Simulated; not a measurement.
# Sm2Rh4, PBE: a self-consistent calculation at fixed positions

Program: an electronic-structure code (development build), plane waves with its own PAW datasets. The cell is a known structure type with other elements put in, then strained and with its atoms displaced. It was generated, and needn't be a real material.

## Input

Lengths are in Å, energies in eV and positions fractional. Keys for the starting density, mixing and convergence are left out.

```yaml
crystal:
  lattice:
    - [-0.010661, 3.796415, 3.820249]
    - [3.894341, 0.001503, 3.808085]
    - [3.86899, 3.7589, 0.026854]
  atoms:
    - { symbol: Sm, position: [0.999335, 0.998517, 0.005761] }
    - { symbol: Sm, position: [0.248559, 0.250541, 0.261194] }
    - { symbol: Rh, position: [0.637409, 0.611696, 0.62247] }
    - { symbol: Rh, position: [0.123535, 0.613851, 0.624621] }
    - { symbol: Rh, position: [0.628832, 0.637771, 0.10915] }
    - { symbol: Rh, position: [0.610499, 0.141688, 0.614265] }
kpoints:
  mp_grid: { grid: [4, 4, 4], shift: [0.5, 0.5, 0.0] }
magnetization:
  spin_polarized: false
scf:
  occupations: { method: fermi_dirac }
  lower_state_search: "off"
hamiltonian:
  pseudopotentials: { kind: paw }
  xc: pbe
basis:
  ecutwfc: 420
```

## Result

- Free energy: -42095.7040 eV per cell, -7015.9507 eV per atom (its zero depends on the PAW datasets)
- Energy extrapolated to zero smearing: -42094.9604 eV per cell
- Valence electrons: 100
- k-points at the start of the run: 32
- Spin: not polarised

Electrons near each atom are the smooth valence density's integral over a sphere (radii in Å: Sm 1.40, Rh 1.40). The spheres may overlap, only waves up to 11 Å⁻¹ are summed, and the values aren't ionic charges.

| Atom | Electrons |
|---|---|
| Sm 1 | 13.78 |
| Sm 2 | 13.78 |
| Rh 3 | 16.30 |
| Rh 4 | 16.30 |
| Rh 5 | 16.30 |
| Rh 6 | 16.30 |

Long-wave Fourier components of the smooth valence density, as its integral over the cell times exp(-iG·r), in electrons:

| h k l | d, Å | Re | Im |
|---|---|---|---|
| 1 0 0 | 4.435 | -7.25 | 7.79 |
| 1 1 1 | 4.419 | -5.76 | -8.92 |
| 0 1 0 | 4.415 | -9.34 | 5.98 |
| 0 0 1 | 4.377 | -8.32 | 7.36 |
| 0 1 1 | 3.887 | 2.46 | 0.59 |
| 1 1 0 | 3.801 | -2.08 | 0.11 |
| 1 0 1 | 3.777 | 0.13 | 0.46 |
| 1 2 1 | 2.723 | 15.4 | -0.53 |
| 1 -1 0 | 2.721 | 15.6 | -2.29 |
| 1 0 -1 | 2.712 | 15.4 | 1.39 |
| 1 1 2 | 2.696 | 15.2 | -0.80 |
| 2 1 1 | 2.693 | 15.2 | 0.21 |
| 0 1 -1 | 2.665 | 15.4 | 5.53 |
| 0 2 1 | 2.339 | 17.1 | 19.3 |

This state isn't known to be the ground state.
